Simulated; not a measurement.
# Mn4O12Li4, PBE +U: a self-consistent calculation at fixed positions

Program: an electronic-structure code (development build), plane waves with its own PAW datasets. The cell is a known structure type with other elements put in, at an estimated volume. It was generated, and needn't be a real material.

## Input

Lengths are in Å, energies in eV and positions fractional. Keys for the starting density, mixing and convergence are left out.

```yaml
crystal:
  lattice:
    - [10.16836495, 0.0, 0.0]
    - [-2.54209073, 4.40303925, 0.0]
    - [-2.54209073, 1.4676764, 4.56349635]
  atoms:
    - { symbol: Mn, position: [0.0, 0.0, 0.0] }
    - { symbol: Mn, position: [0.5, 0.0, 0.0] }
    - { symbol: Mn, position: [0.25, 0.5, 0.5] }
    - { symbol: Mn, position: [0.75, 0.5, 0.5] }
    - { symbol: O, position: [0.0518, 0.306, 0.1581] }
    - { symbol: O, position: [0.5518, 0.306, 0.1581] }
    - { symbol: O, position: [0.347, 0.6395, 0.1581] }
    - { symbol: O, position: [0.847, 0.6395, 0.1581] }
    - { symbol: O, position: [0.18025, 0.8964, 0.1581] }
    - { symbol: O, position: [0.68025, 0.8964, 0.1581] }
    - { symbol: O, position: [0.097, 0.3964, 0.6581] }
    - { symbol: O, position: [0.597, 0.3964, 0.6581] }
    - { symbol: O, position: [0.43025, 0.806, 0.6581] }
    - { symbol: O, position: [0.93025, 0.806, 0.6581] }
    - { symbol: O, position: [0.3018, 0.1395, 0.6581] }
    - { symbol: O, position: [0.8018, 0.1395, 0.6581] }
    - { symbol: Li, position: [0.1125, 0.775, 0.675] }
    - { symbol: Li, position: [0.6125, 0.775, 0.675] }
    - { symbol: Li, position: [0.3625, 0.275, 0.175] }
    - { symbol: Li, position: [0.8625, 0.275, 0.175] }
kpoints:
  mp_grid: { grid: [2, 4, 4], shift: [0.5, 0.0, 0.0] }
magnetization:
  spin_polarized: true
scf:
  occupations: { method: fermi_dirac }
hamiltonian:
  pseudopotentials: { kind: paw }
  xc: pbe
  hubbard:
    projectors: all-electron-ortho-atomic
    sites: [{ species: Mn, l: d, u: 2.55, j: 0.92 }]
basis:
  ecutwfc: 420
```

## Result

- Free energy: -23216.6384 eV per cell, -1160.8319 eV per atom (its zero depends on the PAW datasets)
- Energy extrapolated to zero smearing: -23216.4468 eV per cell
- Valence electrons: 144
- k-points at the start of the run: 16 (the crystal's symmetry wasn't imposed)
- Spin: collinear
- Total spin moment of the cell: about 8.0 μB

Electrons near each atom are the smooth valence density's integral over a sphere (radii in Å: Mn 1.40, O 0.95, Li 1.40). The spheres may overlap, only waves up to 11 Å⁻¹ are summed, and the values aren't ionic charges. The spin moments are the program's own, from other spheres that don't overlap.

| Atom | Electrons | Spin moment, μB |
|---|---|---|
| Mn 1 | 15.15 | 2.39 |
| Mn 2 | 15.15 | 2.39 |
| Mn 3 | 15.15 | 2.39 |
| Mn 4 | 15.15 | 2.39 |
| O 5 | 5.55 | -0.24 |
| O 6 | 5.55 | -0.24 |
| O 7 | 5.56 | -0.24 |
| O 8 | 5.56 | -0.24 |
| O 9 | 5.55 | -0.24 |
| O 10 | 5.55 | -0.24 |
| O 11 | 5.56 | -0.24 |
| O 12 | 5.56 | -0.24 |
| O 13 | 5.55 | -0.24 |
| O 14 | 5.55 | -0.24 |
| O 15 | 5.55 | -0.24 |
| O 16 | 5.55 | -0.24 |
| Li 17 | 3.65 | 0.00 |
| Li 18 | 3.65 | 0.00 |
| Li 19 | 3.65 | 0.00 |
| Li 20 | 3.65 | 0.00 |

Long-wave Fourier components of the smooth valence density, as its integral over the cell times exp(-iG·r), in electrons:

| h k l | d, Å | Re | Im |
|---|---|---|---|
| 0 1 1 | 3.703 | 42.4 | 5.23 |
| 2 0 -1 | 3.703 | 42.4 | -5.23 |
| 2 -1 0 | 3.703 | 42.4 | 5.23 |
| 0 1 -1 | 2.702 | 36.2 | -2.68 |
| 2 0 1 | 2.702 | 36.2 | 2.68 |
| 2 -1 -2 | 2.702 | 36.2 | -2.68 |
| 2 1 0 | 2.542 | 21.5 | 0.00 |
| 2 -2 -1 | 2.542 | 21.5 | 0.00 |
| 4 -1 -1 | 2.542 | 21.5 | 0.00 |
| 0 0 2 | 2.282 | 12.8 | -44.1 |
| 2 1 -1 | 2.221 | 27.4 | -17.9 |
| 2 -2 0 | 2.221 | -27.4 | -17.9 |
| 2 1 1 | 2.221 | -27.4 | -17.9 |
| 2 -2 -2 | 2.221 | 27.4 | -17.9 |

This state isn't known to be the ground state.
